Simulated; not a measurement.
# Pt4Yb2, a composed functional: a self-consistent calculation at fixed positions

Program: an electronic-structure code (development build), plane waves with its own PAW datasets. The cell is a known structure type with other elements put in, then strained and with its atoms displaced. It was generated, and needn't be a real material.

## Input

Lengths are in Å, energies in eV and positions fractional. Keys for the starting density, mixing and convergence are left out.

```yaml
crystal:
  lattice:
    - [-0.048405, 3.76998, 3.759511]
    - [3.827547, -0.06486, 3.775966]
    - [3.824443, 3.783331, -0.061756]
  atoms:
    - { symbol: Pt, position: [0.620826, 0.616252, 0.625498] }
    - { symbol: Pt, position: [0.128116, 0.62839, 0.631655] }
    - { symbol: Pt, position: [0.629408, 0.626925, 0.128777] }
    - { symbol: Pt, position: [0.625552, 0.117637, 0.627724] }
    - { symbol: Yb, position: [0.996982, 0.000315, 0.005517] }
    - { symbol: Yb, position: [0.234447, 0.257453, 0.259487] }
kpoints:
  mp_grid: { grid: [4, 4, 4], shift: [0.0, 0.5, 0.0] }
magnetization:
  spin_polarized: false
scf:
  occupations: { method: fermi_dirac }
  lower_state_search: "off"
hamiltonian:
  pseudopotentials: { kind: paw }
  xc: { exchange: { rpbe: 0.8, b88: 0.2 }, correlation: pbe }
basis:
  ecutwfc: 420
```

## Result

- Free energy: -77797.3164 eV per cell, -12966.2194 eV per atom (its zero depends on the PAW datasets)
- Energy extrapolated to zero smearing: -77797.1544 eV per cell
- Valence electrons: 120
- k-points at the start of the run: 32
- Spin: not polarised

Electrons near each atom are the smooth valence density's integral over a sphere (radii in Å: Pt 1.40, Yb 1.40). The spheres may overlap, only waves up to 11 Å⁻¹ are summed, and the values aren't ionic charges.

| Atom | Electrons |
|---|---|
| Pt 1 | 17.17 |
| Pt 2 | 17.14 |
| Pt 3 | 17.13 |
| Pt 4 | 17.11 |
| Yb 5 | 22.08 |
| Yb 6 | 22.08 |

Long-wave Fourier components of the smooth valence density, as the integral over the cell of the density times exp(-iG·r), in electrons:

| h k l | d, Å | Re | Im |
|---|---|---|---|
| 0 1 0 | 4.442 | -1.03 | 0.58 |
| 0 0 1 | 4.438 | -1.14 | 0.07 |
| 1 0 0 | 4.416 | 1.45 | 0.66 |
| 1 1 1 | 4.342 | -2.06 | 1.35 |
| 0 1 1 | 3.850 | 0.03 | 1.32 |
| 1 0 1 | 3.808 | 1.52 | -1.02 |
| 1 1 0 | 3.798 | 0.53 | -0.61 |
| 1 -1 0 | 2.726 | 30.7 | 2.59 |
| 1 0 -1 | 2.720 | 30.5 | 3.49 |
| 0 1 -1 | 2.717 | 30.7 | 0.74 |
| 1 1 2 | 2.689 | 30.4 | -2.84 |
| 1 2 1 | 2.688 | 30.5 | -4.89 |
| 2 1 1 | 2.662 | 30.3 | 0.70 |
| 1 -1 -1 | 2.328 | 22.2 | 26.0 |

This state isn't known to be the ground state.
